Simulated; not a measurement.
# ScF6Cs2K, a composed functional: a self-consistent calculation at fixed positions

Program: an electronic-structure code (development build), plane waves with its own PAW datasets. The cell is a known structure type with other elements put in, then strained and with its atoms displaced. It was generated, and needn't be a real material.

## Input

Lengths are in Å, energies in eV and positions fractional. Keys for the starting density, mixing and convergence are left out.

```yaml
crystal:
  lattice:
    - [-0.094131, 4.687829, 4.568523]
    - [4.615182, 0.002052, 4.472339]
    - [4.654988, 4.63145, -0.037753]
  atoms:
    - { symbol: Sc, position: [0.997334, 0.993483, 0.007992] }
    - { symbol: F, position: [0.78527, 0.212777, 0.218152] }
    - { symbol: F, position: [0.2339, 0.781232, 0.218559] }
    - { symbol: F, position: [0.218776, 0.768826, 0.794332] }
    - { symbol: F, position: [0.78855, 0.221819, 0.776592] }
    - { symbol: F, position: [0.222598, 0.21406, 0.77381] }
    - { symbol: F, position: [0.777195, 0.790278, 0.206742] }
    - { symbol: Cs, position: [0.257301, 0.24765, 0.244674] }
    - { symbol: Cs, position: [0.748554, 0.753139, 0.744443] }
    - { symbol: K, position: [0.500087, 0.500056, 0.50518] }
kpoints:
  mp_grid: { grid: [4, 4, 4], shift: [0.0, 0.0, 0.0] }
magnetization:
  spin_polarized: false
scf:
  occupations: { method: methfessel_paxton, width: 0.1385 }
  lower_state_search: "off"
hamiltonian:
  pseudopotentials: { kind: paw }
  xc: { exchange: r2scan, correlation: pbesol }
basis:
  ecutwfc: 500
```

## Result

- Free energy: -19968.1723 eV per cell, -1996.8172 eV per atom (its zero depends on the PAW datasets)
- Energy extrapolated to zero smearing: -19968.1723 eV per cell
- Valence electrons: 80
- k-points at the start of the run: 36
- Spin: not polarised

Electrons near each atom are the smooth valence density's integral over a sphere (radii in Å: Sc 1.40, F 0.96, Cs 1.40, K 1.40). The spheres may overlap, only waves up to 11 Å⁻¹ are summed, and the values aren't ionic charges.

| Atom | Electrons |
|---|---|
| Sc 1 | 10.14 |
| F 2 | 6.76 |
| F 3 | 6.75 |
| F 4 | 6.76 |
| F 5 | 6.76 |
| F 6 | 6.76 |
| F 7 | 6.78 |
| Cs 8 | 6.69 |
| Cs 9 | 6.69 |
| K 10 | 7.88 |

Long-wave Fourier components of the smooth valence density, as its integral over the cell times exp(-iG·r), in electrons:

| h k l | d, Å | Re | Im |
|---|---|---|---|
| 1 0 0 | 5.436 | 8.47 | -0.08 |
| 0 0 1 | 5.349 | 9.81 | -0.08 |
| 1 1 1 | 5.291 | 9.18 | 0.28 |
| 0 1 0 | 5.286 | 9.61 | 0.40 |
| 0 1 1 | 4.680 | 18.1 | -0.17 |
| 1 0 1 | 4.658 | 17.8 | 0.14 |
| 1 1 0 | 4.538 | 18.0 | 0.37 |
| 1 -1 0 | 3.321 | 9.30 | 1.33 |
| 1 0 -1 | 3.306 | 9.59 | -0.39 |
| 1 1 2 | 3.283 | 9.29 | 1.87 |
| 2 1 1 | 3.271 | 9.02 | 0.81 |
| 0 1 -1 | 3.230 | 9.13 | 2.69 |
| 1 2 1 | 3.212 | 9.12 | -1.70 |
| 1 -1 -1 | 2.848 | -1.56 | -0.03 |

This state isn't known to be the ground state.
